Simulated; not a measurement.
# Hg3Rh3O2NiNa, a composed functional: a self-consistent calculation at fixed positions

Program: an electronic-structure code (development build), plane waves with its own PAW datasets. The cell is a stack of two films. It was generated, and needn't be a real material.

## Input

Lengths are in Å, energies in eV and positions fractional. Keys for the starting density, mixing and convergence are left out.

```yaml
crystal:
  lattice:
    - [3.085908, -0.021155, 0.004719]
    - [-0.668204, -2.766484, -0.052958]
    - [0.027214, 0.326467, 17.675286]
  atoms:
    - { symbol: Hg, position: [0.518556, 0.379586, 0.177401] }
    - { symbol: Hg, position: [0.559917, 0.502487, 0.39325] }
    - { symbol: Hg, position: [0.536771, 0.458413, 0.632252] }
    - { symbol: Rh, position: [0.064013, 0.022866, 0.058759] }
    - { symbol: Rh, position: [0.123537, 0.947557, 0.28911] }
    - { symbol: Rh, position: [0.060941, 0.042161, 0.516336] }
    - { symbol: O, position: [0.814559, 0.568135, 0.844724] }
    - { symbol: O, position: [0.308917, 0.752758, 0.737694] }
    - { symbol: Ni, position: [0.16948, 0.163018, 0.789232] }
    - { symbol: Na, position: [0.483329, 0.853957, 0.939099] }
kpoints:
  mp_grid: { grid: [6, 6, 1], shift: [0.0, 0.0, 0.0] }
magnetization:
  spin_polarized: false
scf:
  occupations: { method: fermi_dirac }
  lower_state_search: "off"
hamiltonian:
  pseudopotentials: { kind: paw }
  xc: { exchange: b88, correlation: lyp }
basis:
  ecutwfc: 420
```

## Result

- Free energy: -69243.6737 eV per cell, -6924.3674 eV per atom (its zero depends on the PAW datasets)
- Energy extrapolated to zero smearing: -69243.4873 eV per cell
- Valence electrons: 150
- k-points at the start of the run: 20
- Spin: not polarised

Electrons near each atom are the smooth valence density's integral over a sphere (radii in Å: Hg 1.40, Rh 1.40, O 0.95, Ni 1.38, Na 1.40). The spheres may overlap, only waves up to 11 Å⁻¹ are summed, and the values aren't ionic charges.

| Atom | Electrons |
|---|---|
| Hg 1 | 18.82 |
| Hg 2 | 18.81 |
| Hg 3 | 18.71 |
| Rh 4 | 16.10 |
| Rh 5 | 16.34 |
| Rh 6 | 16.09 |
| O 7 | 5.57 |
| O 8 | 5.84 |
| Ni 9 | 18.83 |
| Na 10 | 8.55 |

Long-wave Fourier components of the smooth valence density, as its integral over the cell times exp(-iG·r), in electrons:

| h k l | d, Å | Re | Im |
|---|---|---|---|
| 0 0 1 | 17.666 | -9.67 | -4.49 |
| 0 0 2 | 8.833 | -12.5 | -3.14 |
| 0 0 3 | 5.889 | -5.26 | -8.51 |
| 0 0 4 | 4.417 | -2.41 | -12.6 |
| 0 0 5 | 3.533 | 16.9 | 1.56 |
| 1 0 0 | 3.005 | -8.64 | -19.3 |
| 1 0 -1 | 2.965 | -0.19 | -6.95 |
| 1 0 1 | 2.959 | 11.7 | -0.71 |
| 0 0 6 | 2.944 | 2.50 | 7.88 |
| 1 0 -2 | 2.849 | 5.21 | 5.97 |
| 1 0 2 | 2.840 | 7.23 | 17.2 |
| 0 1 0 | 2.770 | 4.58 | -11.7 |
| 0 1 -1 | 2.752 | 12.1 | 1.89 |
| 0 1 1 | 2.721 | 14.5 | 1.28 |

This state isn't known to be the ground state.
